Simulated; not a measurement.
# BaB2O5Cu, a composed functional: a self-consistent calculation at fixed positions

Program: an electronic-structure code (development build), plane waves with its own PAW datasets. The cell is strained, with displaced atoms. It was generated, and needn't be a real material.

## Input

Lengths are in Å, energies in eV and positions fractional. Keys for the starting density, mixing and convergence are left out.

```yaml
crystal:
  lattice:
    - [3.250122, 4.46103, -0.104925]
    - [3.222991, -4.441833, 0.039174]
    - [0.463982, 0.063334, -4.060925]
  atoms:
    - { symbol: Ba, position: [0.016004, 0.004561, 0.000683] }
    - { symbol: B, position: [0.490364, 0.873894, 0.584833] }
    - { symbol: B, position: [0.122907, 0.512551, 0.387707] }
    - { symbol: O, position: [0.233367, 0.759025, 0.507589] }
    - { symbol: O, position: [0.532052, 0.099925, 0.762964] }
    - { symbol: O, position: [0.910954, 0.47373, 0.222904] }
    - { symbol: O, position: [0.665782, 0.746946, 0.528727] }
    - { symbol: O, position: [0.263172, 0.357394, 0.464905] }
    - { symbol: Cu, position: [0.594764, 0.42476, 0.51171] }
kpoints:
  mp_grid: { grid: [4, 4, 5], shift: [0.5, 0.5, 0.5] }
magnetization:
  spin_polarized: false
scf:
  occupations: { method: fermi_dirac, width: 0.0171 }
  lower_state_search: "off"
hamiltonian:
  pseudopotentials: { kind: paw }
  xc:
    exchange: { pbe: { weight: 1.0, kappa: 1.195, mu: 0.2569 } }
    correlation: pbesol
basis:
  ecutwfc: 420
```

## Result

- Free energy: -15844.1630 eV per cell, -1760.4626 eV per atom (its zero depends on the PAW datasets)
- Energy extrapolated to zero smearing: -15844.1584 eV per cell
- Valence electrons: 65
- k-points at the start of the run: 40
- Spin: not polarised

Electrons near each atom are the smooth valence density's integral over a sphere (radii in Å: Ba 1.40, B 1.15, O 0.95, Cu 1.40). The spheres may overlap, only waves up to 11 Å⁻¹ are summed, and the values aren't ionic charges.

| Atom | Electrons |
|---|---|
| Ba 1 | 7.37 |
| B 2 | 4.93 |
| B 3 | 5.23 |
| O 4 | 5.99 |
| O 5 | 5.81 |
| O 6 | 5.86 |
| O 7 | 5.99 |
| O 8 | 5.94 |
| Cu 9 | 19.97 |

Long-wave Fourier components of the smooth valence density, as the integral over the cell of the density times exp(-iG·r), in electrons:

| h k l | d, Å | Re | Im |
|---|---|---|---|
| 1 0 0 | 5.214 | -11.5 | 5.15 |
| 0 1 0 | 5.203 | -13.4 | -3.82 |
| 1 -1 0 | 4.450 | 4.96 | -12.0 |
| 0 0 1 | 4.054 | -27.6 | 1.03 |
| 1 0 1 | 3.402 | 18.6 | -13.6 |
| 0 1 1 | 3.333 | 20.2 | 9.19 |
| 1 1 0 | 3.212 | 7.39 | -0.95 |
| 0 1 -1 | 3.079 | 18.7 | -9.44 |
| 1 -1 1 | 3.045 | -4.89 | 7.04 |
| 1 0 -1 | 3.031 | 19.4 | 8.57 |
| 1 -1 -1 | 2.951 | -7.70 | 6.41 |
| 2 -1 0 | 2.696 | 3.57 | 13.6 |
| 1 -2 0 | 2.691 | 2.13 | 12.9 |
| 1 1 1 | 2.684 | -12.2 | 1.90 |

This state isn't known to be the ground state.
